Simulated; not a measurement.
# HfZnI2, a composed functional: a self-consistent calculation at fixed positions

Program: an electronic-structure code (development build), plane waves with its own PAW datasets. The cell is a known structure type with other elements put in, then strained and with its atoms displaced. It was generated, and needn't be a real material.

## Input

Lengths are in Å, energies in eV and positions fractional. Keys for the starting density, mixing and convergence are left out.

```yaml
crystal:
  lattice:
    - [-0.000781, 3.953499, 3.908902]
    - [3.941212, 0.014696, 3.893425]
    - [3.947386, 3.944196, 0.008522]
  atoms:
    - { symbol: Hf, position: [0.94932, 0.983681, 0.983809] }
    - { symbol: Zn, position: [0.508777, 0.475987, 0.4858] }
    - { symbol: I, position: [0.240798, 0.202133, 0.286996] }
    - { symbol: I, position: [0.727975, 0.755998, 0.774427] }
kpoints:
  mp_grid: { grid: [2, 2, 2], shift: [0, 0, 0] }
magnetization:
  spin_polarized: false
scf:
  occupations: { method: fermi_dirac, width: 0.1206 }
hamiltonian:
  pseudopotentials: { kind: paw }
  xc:
    exchange: hjs_pbesol
    correlation: pbesol
    exx: { coeff: 0.195, omega: 0.219 }
basis:
  ecutwfc: 420
```

## Result

The hybrid ran on the mesh above. Its free energy and density were then corrected to a 4×4×4 mesh, by adding the change that a PBEsol run showed between the two meshes.

- Free energy: -33816.3546 eV per cell, -8454.0886 eV per atom (its zero depends on the PAW datasets)
- Valence electrons: 72
- k-points at the start of the run: 8
- Spin: not polarised

Electrons near each atom are the smooth valence density's integral over a sphere (radii in Å: Hf 1.40, Zn 1.40, I 1.40). The spheres may overlap, only waves up to 11 Å⁻¹ are summed, and the values aren't ionic charges.

| Atom | Electrons |
|---|---|
| Hf 1 | 23.55 |
| Zn 2 | 10.89 |
| I 3 | 15.03 |
| I 4 | 15.04 |

Long-wave Fourier components of the smooth valence density, as its integral over the cell times exp(-iG·r), in electrons:

| h k l | d, Å | Re | Im |
|---|---|---|---|
| 1 0 0 | 4.545 | 8.94 | 7.10 |
| 1 1 1 | 4.544 | 6.00 | 8.67 |
| 0 0 1 | 4.530 | 9.93 | 1.48 |
| 0 1 0 | 4.521 | 15.4 | 1.23 |
| 0 1 1 | 3.945 | 4.58 | 7.84 |
| 1 0 1 | 3.941 | 3.44 | 10.8 |
| 1 1 0 | 3.897 | 4.08 | 3.56 |
| 1 1 2 | 2.790 | 39.7 | 8.86 |
| 1 -1 0 | 2.786 | 42.4 | 1.26 |
| 2 1 1 | 2.780 | 37.5 | 15.8 |
| 1 0 -1 | 2.775 | 41.9 | 7.74 |
| 1 2 1 | 2.770 | 38.7 | 15.3 |
| 0 1 -1 | 2.763 | 41.7 | 6.33 |
| 2 1 2 | 2.379 | 1.44 | 10.2 |

This state isn't known to be the ground state.
